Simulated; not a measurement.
# Br2, r2SCAN: a self-consistent calculation at fixed positions

Program: an electronic-structure code (development build), plane waves with its own PAW datasets. The cell is a known structure type with other elements put in, at an estimated volume. It was generated, and needn't be a real material.

## Input

Lengths are in Å, energies in eV and positions fractional. Keys for the starting density, mixing and convergence are left out.

```yaml
crystal:
  lattice:
    - [1.81731, 3.147667, 0.0]
    - [-1.81731, 3.147667, 0.0]
    - [0.0, 0.0, 5.695763]
  atoms:
    - { symbol: Br, position: [0.33333, 0.33334, 0.25] }
    - { symbol: Br, position: [0.66666, 0.66667, 0.75] }
kpoints:
  mp_grid: { grid: [6, 6, 3], shift: [0.0, 0.0, 0.0] }
magnetization:
  spin_polarized: false
scf:
  occupations: { method: methfessel_paxton, width: 0.0124 }
  lower_state_search: "off"
hamiltonian:
  pseudopotentials: { kind: paw }
  xc: r2scan
basis:
  ecutwfc: 500
```

## Result

- Free energy: -5584.0818 eV per cell, -2792.0409 eV per atom (its zero depends on the PAW datasets)
- Energy extrapolated to zero smearing: -5584.0818 eV per cell
- Valence electrons: 14
- k-points at the start of the run: 14
- Spin: not polarised

Electrons near each atom are the smooth valence density's integral over a sphere (radii in Å: Br 1.40). The spheres may overlap, only waves up to 11 Å⁻¹ are summed, and the values aren't ionic charges.

| Atom | Electrons |
|---|---|
| Br 1 | 5.71 |
| Br 2 | 5.71 |

Long-wave Fourier components of the smooth valence density, as its integral over the cell times exp(-iG·r), in electrons:

| h k l | d, Å | Re | Im |
|---|---|---|---|
| 1 1 0 | 3.148 | -2.98 | 0.00 |
| 0 1 0 | 3.148 | -2.98 | 0.00 |
| 1 0 0 | 3.148 | -2.98 | 0.00 |
| 0 0 2 | 2.848 | -5.03 | 0.00 |
| 1 1 1 | 2.755 | 3.99 | 0.00 |
| 1 1 -1 | 2.755 | -3.99 | 0.00 |
| 0 1 1 | 2.755 | -3.99 | 0.00 |
| 0 1 -1 | 2.755 | 3.99 | 0.00 |
| 1 0 1 | 2.755 | -3.99 | 0.00 |
| 1 0 -1 | 2.755 | 3.99 | 0.00 |
| 1 1 2 | 2.112 | 1.01 | 0.00 |
| 1 1 -2 | 2.112 | 1.01 | 0.00 |
| 0 1 2 | 2.112 | 1.01 | 0.00 |
| 0 1 -2 | 2.112 | 1.01 | 0.00 |

This state isn't known to be the ground state.
